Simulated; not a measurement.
# Zn2W2O8, PBE +U: a self-consistent calculation at fixed positions

Program: an electronic-structure code (development build), plane waves with its own PAW datasets. The cell is strained, with displaced atoms. It was generated, and needn't be a real material.

## Input

Lengths are in Å, energies in eV and positions fractional. Keys for the starting density, mixing and convergence are left out.

```yaml
crystal:
  lattice:
    - [4.71460449, 0.05375991, 0.08377467]
    - [0.06552765, 5.72867617, 0.20930454]
    - [0.03330608, 0.17964252, 4.87167282]
  atoms:
    - { symbol: Zn, position: [0.50726569, 0.6843207, 0.24805637] }
    - { symbol: Zn, position: [0.49103079, 0.31718714, 0.74808455] }
    - { symbol: W, position: [0.99773897, 0.17583793, 0.25545218], spin: 1.0 }
    - { symbol: W, position: [0.00039503, 0.82114188, 0.75755655], spin: 1.0 }
    - { symbol: O, position: [0.24177992, 0.3529387, 0.3898717] }
    - { symbol: O, position: [0.75913582, 0.3554938, 0.10890169] }
    - { symbol: O, position: [0.75443097, 0.63972495, 0.60793538] }
    - { symbol: O, position: [0.24261324, 0.64580354, 0.89275985] }
    - { symbol: O, position: [0.1980315, 0.89439726, 0.47693778] }
    - { symbol: O, position: [0.80350423, 0.89223994, 0.02025384] }
    - { symbol: O, position: [0.80645556, 0.11228174, 0.52882909] }
    - { symbol: O, position: [0.19495771, 0.1057272, 0.98438057] }
kpoints:
  mp_grid: { grid: [4, 3, 4], shift: [0.5, 0.5, 0.5] }
magnetization:
  spin_polarized: true
scf:
  occupations: { method: cold, width: 0.2537 }
hamiltonian:
  pseudopotentials: { kind: paw }
  xc: pbe
  hubbard:
    projectors: all-electron-ortho-atomic
    sites: [{ species: W, l: d, u_eff: 1.55 }]
basis:
  ecutwfc: 420
```

## Result

- Free energy: -31938.3327 eV per cell, -2661.5277 eV per atom (its zero depends on the PAW datasets)
- Energy extrapolated to zero smearing: -31938.3327 eV per cell
- Valence electrons: 100
- k-points at the start of the run: 24
- Spin: collinear, with every site's spin moment under 0.01 μB

Electrons near each atom are the smooth valence density's integral over a sphere (radii in Å: Zn 1.40, W 1.40, O 0.95). The spheres may overlap, only waves up to 11 Å⁻¹ are summed, and the values aren't ionic charges.

| Atom | Electrons |
|---|---|
| Zn 1 | 11.07 |
| Zn 2 | 11.06 |
| W 3 | 15.96 |
| W 4 | 15.77 |
| O 5 | 5.86 |
| O 6 | 5.96 |
| O 7 | 5.81 |
| O 8 | 6.00 |
| O 9 | 6.06 |
| O 10 | 6.08 |
| O 11 | 6.14 |
| O 12 | 6.03 |

Long-wave Fourier components of the smooth valence density, as its integral over the cell times exp(-iG·r), in electrons:

| h k l | d, Å | Re | Im |
|---|---|---|---|
| 0 1 0 | 5.716 | 4.93 | -0.14 |
| 0 0 1 | 4.861 | 0.20 | -0.08 |
| 1 0 0 | 4.713 | 8.64 | -0.02 |
| 0 1 1 | 3.844 | -7.15 | 0.88 |
| 1 1 0 | 3.676 | 19.0 | -0.61 |
| 1 -1 0 | 3.598 | 20.0 | -0.08 |
| 0 1 -1 | 3.576 | 7.01 | 1.34 |
| 1 0 1 | 3.424 | 0.72 | -0.08 |
| 1 0 -1 | 3.345 | -0.30 | 0.08 |
| 1 1 1 | 3.028 | -28.3 | 0.93 |
| 1 -1 -1 | 2.932 | -27.3 | -0.10 |
| 0 2 0 | 2.858 | -19.9 | -0.18 |
| 1 -1 1 | 2.854 | 26.0 | -0.31 |
| 1 1 -1 | 2.844 | 27.8 | 0.54 |

This state isn't known to be the ground state.
